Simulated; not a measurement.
# Sb, r2SCAN: a self-consistent calculation at fixed positions

Program: an electronic-structure code (development build), plane waves with its own PAW datasets. The cell is a known structure type with other elements put in, at an estimated volume. It was generated, and needn't be a real material.

## Input

Lengths are in Å, energies in eV and positions fractional. Keys for the starting density, mixing and convergence are left out.

```yaml
crystal:
  lattice:
    - [0.0, 2.45081, 2.45081]
    - [2.45081, 0.0, 2.45081]
    - [2.45081, 2.45081, 0.0]
  atoms:
    - { symbol: Sb, position: [0.0, 0.0, 0.0] }
kpoints:
  mp_grid: { grid: [6, 6, 6], shift: [0.0, 0.0, 0.0] }
magnetization:
  spin_polarized: false
scf:
  occupations: { method: fermi_dirac, width: 0.0849 }
  lower_state_search: "off"
hamiltonian:
  pseudopotentials: { kind: paw }
  xc: r2scan
basis:
  ecutwfc: 500
```

## Result

- Free energy: -6498.6694 eV per cell, -6498.6694 eV per atom (its zero depends on the PAW datasets)
- Energy extrapolated to zero smearing: -6498.6568 eV per cell
- Valence electrons: 15
- k-points at the start of the run: 16
- Spin: not polarised

Electrons near each atom are the smooth valence density's integral over a sphere (radii in Å: Sb 1.40). The spheres may overlap, only waves up to 11 Å⁻¹ are summed, and the values aren't ionic charges.

| Atom | Electrons |
|---|---|
| Sb 1 | 12.86 |

Long-wave Fourier components of the smooth valence density, as its integral over the cell times exp(-iG·r), in electrons:

| h k l | d, Å | Re | Im |
|---|---|---|---|
| 0 0 1 | 2.830 | 8.37 | 0.00 |
| 0 1 0 | 2.830 | 8.37 | 0.00 |
| 1 0 0 | 2.830 | 8.37 | 0.00 |
| 1 1 1 | 2.830 | 8.37 | 0.00 |
| 0 1 1 | 2.451 | 7.31 | 0.00 |
| 1 0 1 | 2.451 | 7.31 | 0.00 |
| 1 1 0 | 2.451 | 7.31 | 0.00 |
| 0 1 -1 | 1.733 | 4.90 | 0.00 |
| 1 0 -1 | 1.733 | 4.90 | 0.00 |
| 1 1 2 | 1.733 | 4.90 | 0.00 |
| 1 -1 0 | 1.733 | 4.90 | 0.00 |
| 1 2 1 | 1.733 | 4.90 | 0.00 |
| 2 1 1 | 1.733 | 4.90 | 0.00 |
| 0 1 2 | 1.478 | 3.85 | 0.00 |

This state isn't known to be the ground state.
